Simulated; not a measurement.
# PbCdLi2, PBE: a self-consistent calculation at fixed positions

Program: an electronic-structure code (development build), plane waves with its own PAW datasets. The cell is strained, with displaced atoms. It was generated, and needn't be a real material.

## Input

Lengths are in Å, energies in eV and positions fractional. Keys for the starting density, mixing and convergence are left out.

```yaml
crystal:
  lattice:
    - [-0.002945, 3.391088, 3.44679]
    - [3.271943, 0.080806, 3.363039]
    - [3.391382, 3.426776, -0.038633]
  atoms:
    - { symbol: Pb, position: [0.489149, 0.519758, 0.488317] }
    - { symbol: Cd, position: [0.001149, 0.01097, 0.00098] }
    - { symbol: Li, position: [0.271845, 0.240331, 0.245382] }
    - { symbol: Li, position: [0.781399, 0.738266, 0.757639] }
kpoints:
  mp_grid: { grid: [5, 5, 5], shift: [0.0, 0.0, 0.0] }
magnetization:
  spin_polarized: false
scf:
  occupations: { method: tetrahedron }
  lower_state_search: "off"
hamiltonian:
  pseudopotentials: { kind: paw }
  xc: pbe
basis:
  ecutwfc: 420
```

## Result

- Free energy: -20571.2090 eV per cell, -5142.8023 eV per atom (its zero depends on the PAW datasets)
- Valence electrons: 40
- k-points at the start of the run: 63
- Spin: not polarised

Electrons near each atom are the smooth valence density's integral over a sphere (radii in Å: Pb 1.40, Cd 1.40, Li 1.40). The spheres may overlap, only waves up to 11 Å⁻¹ are summed, and the values aren't ionic charges.

| Atom | Electrons |
|---|---|
| Pb 1 | 12.11 |
| Cd 2 | 18.70 |
| Li 3 | 2.75 |
| Li 4 | 2.75 |

Long-wave Fourier components of the smooth valence density, as its integral over the cell times exp(-iG·r), in electrons:

| h k l | d, Å | Re | Im |
|---|---|---|---|
| 0 0 1 | 3.972 | 6.31 | -0.80 |
| 1 0 0 | 3.914 | 6.27 | -0.77 |
| 1 1 1 | 3.911 | 5.79 | -1.42 |
| 0 1 0 | 3.787 | 6.12 | 0.08 |
| 1 1 0 | 3.422 | 19.1 | -1.19 |
| 1 0 1 | 3.367 | 18.9 | 1.70 |
| 0 1 1 | 3.330 | 18.7 | -1.73 |
| 1 0 -1 | 2.432 | 20.3 | -0.55 |
| 2 1 1 | 2.417 | 20.1 | -1.41 |
| 1 1 2 | 2.410 | 20.1 | -0.87 |
| 0 1 -1 | 2.383 | 19.8 | -1.54 |
| 1 2 1 | 2.344 | 19.5 | -2.37 |
| 1 -1 0 | 2.327 | 19.3 | 0.96 |
| 2 1 0 | 2.078 | 4.98 | -0.82 |

This state isn't known to be the ground state.
